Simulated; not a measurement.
# As2Cd2Pr2, r2SCAN: a self-consistent calculation at fixed positions

Program: an electronic-structure code (development build), plane waves with its own PAW datasets. The cell is a known structure type with other elements put in, at an estimated volume. It was generated, and needn't be a real material.

## Input

Lengths are in Å, energies in eV and positions fractional. Keys for the starting density, mixing and convergence are left out.

```yaml
crystal:
  lattice:
    - [2.205286, 3.819668, 0.0]
    - [-2.205286, 3.819668, 0.0]
    - [0.0, 0.0, 9.76473]
  atoms:
    - { symbol: As, position: [0.3333, 0.3334, 0.25] }
    - { symbol: As, position: [0.6666, 0.6667, 0.75] }
    - { symbol: Cd, position: [0.3333, 0.3334, 0.75] }
    - { symbol: Cd, position: [0.6666, 0.6667, 0.25] }
    - { symbol: Pr, position: [0.0, 0.0, 0.0] }
    - { symbol: Pr, position: [0.0, 0.0, 0.5] }
kpoints:
  mp_grid: { grid: [5, 5, 2], shift: [0.0, 0.0, 0.5] }
magnetization:
  spin_polarized: false
scf:
  occupations: { method: fermi_dirac }
  lower_state_search: standard
hamiltonian:
  pseudopotentials: { kind: paw }
  xc: r2scan
basis:
  ecutwfc: 500
```

## Result

- Free energy: -40163.4301 eV per cell, -6693.9050 eV per atom (its zero depends on the PAW datasets)
- Energy extrapolated to zero smearing: -40163.0759 eV per cell
- Valence electrons: 96
- k-points at the start of the run: 9
- Spin: not polarised

Electrons near each atom are the smooth valence density's integral over a sphere (radii in Å: As 1.40, Cd 1.40, Pr 1.40). The spheres may overlap, only waves up to 11 Å⁻¹ are summed, and the values aren't ionic charges.

| Atom | Electrons |
|---|---|
| As 1 | 14.17 |
| As 2 | 14.17 |
| Cd 3 | 18.97 |
| Cd 4 | 18.97 |
| Pr 5 | 10.31 |
| Pr 6 | 10.31 |

Long-wave Fourier components of the smooth valence density, as its integral over the cell times exp(-iG·r), in electrons:

| h k l | d, Å | Re | Im |
|---|---|---|---|
| 0 0 2 | 4.882 | -41.1 | 0.00 |
| 1 1 0 | 3.820 | -12.4 | 0.00 |
| 0 1 0 | 3.820 | -12.4 | 0.01 |
| 1 0 0 | 3.820 | -12.4 | -0.01 |
| 1 1 1 | 3.557 | -6.48 | 0.00 |
| 1 1 -1 | 3.557 | 6.48 | 0.00 |
| 0 1 1 | 3.557 | 6.48 | 0.00 |
| 0 1 -1 | 3.557 | -6.48 | 0.00 |
| 1 0 1 | 3.557 | 6.48 | 0.00 |
| 1 0 -1 | 3.557 | -6.48 | 0.00 |
| 1 1 2 | 3.008 | 34.7 | 0.00 |
| 1 1 -2 | 3.008 | 34.7 | 0.00 |
| 0 1 2 | 3.008 | 34.8 | -0.01 |
| 0 1 -2 | 3.008 | 34.8 | -0.01 |

This state isn't known to be the ground state.
